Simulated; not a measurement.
# Mg4Se4, r2SCAN: a self-consistent calculation at fixed positions

Program: an electronic-structure code (development build), plane waves with its own PAW datasets. The cell is strained, with displaced atoms. It was generated, and needn't be a real material.

## Input

Lengths are in Å, energies in eV and positions fractional. Keys for the starting density, mixing and convergence are left out.

```yaml
crystal:
  lattice:
    - [-2.730139, 5.415574, 2.740743]
    - [2.600964, -2.691163, 5.319062]
    - [2.71979, 2.724088, -0.042951]
  atoms:
    - { symbol: Mg, position: [0.974984, 0.992527, 0.020849] }
    - { symbol: Mg, position: [0.968491, 0.49442, 0.513175] }
    - { symbol: Mg, position: [0.507284, 0.757381, 0.739596] }
    - { symbol: Mg, position: [0.547242, 0.273104, 0.170366] }
    - { symbol: Se, position: [0.21114, 0.357897, 0.857333] }
    - { symbol: Se, position: [0.203391, 0.867998, 0.370028] }
    - { symbol: Se, position: [0.75183, 0.1504, 0.601179] }
    - { symbol: Se, position: [0.75118, 0.639411, 0.155676] }
kpoints:
  mp_grid: { grid: [3, 3, 5], shift: [0.5, 0.5, 0.5] }
magnetization:
  spin_polarized: false
scf:
  occupations: { method: fermi_dirac, width: 0.0196 }
  lower_state_search: "off"
hamiltonian:
  pseudopotentials: { kind: paw }
  xc: r2scan
basis:
  ecutwfc: 500
```

## Result

- Free energy: -29628.3616 eV per cell, -3703.5452 eV per atom (its zero depends on the PAW datasets)
- Energy extrapolated to zero smearing: -29628.3616 eV per cell
- Valence electrons: 104
- k-points at the start of the run: 23
- Spin: not polarised

Electrons near each atom are the smooth valence density's integral over a sphere (radii in Å: Mg 1.40, Se 1.40). The spheres may overlap, only waves up to 11 Å⁻¹ are summed, and the values aren't ionic charges.

| Atom | Electrons |
|---|---|
| Mg 1 | 9.11 |
| Mg 2 | 9.11 |
| Mg 3 | 8.77 |
| Mg 4 | 8.95 |
| Se 5 | 15.19 |
| Se 6 | 15.21 |
| Se 7 | 15.37 |
| Se 8 | 15.37 |

Long-wave Fourier components of the smooth valence density, as its integral over the cell times exp(-iG·r), in electrons:

| h k l | d, Å | Re | Im |
|---|---|---|---|
| 0 1 0 | 6.413 | -1.00 | -1.06 |
| 1 0 0 | 6.299 | 8.23 | 6.97 |
| 1 -1 0 | 4.918 | -0.49 | -1.92 |
| 1 1 0 | 4.163 | 3.24 | -1.88 |
| 0 0 1 | 3.693 | -0.68 | -1.74 |
| 1 0 1 | 3.669 | 1.66 | -3.53 |
| 1 -1 1 | 3.283 | -3.39 | -2.82 |
| 0 1 1 | 3.240 | 7.26 | -3.75 |
| 0 2 0 | 3.207 | -8.78 | 4.37 |
| 0 1 -1 | 3.162 | -17.7 | -0.84 |
| 2 0 0 | 3.149 | -15.5 | -11.0 |
| 1 1 1 | 3.095 | -14.0 | -3.78 |
| 1 -2 0 | 3.070 | -15.2 | -6.34 |
| 2 -1 0 | 3.032 | 2.94 | -3.44 |

This state isn't known to be the ground state.
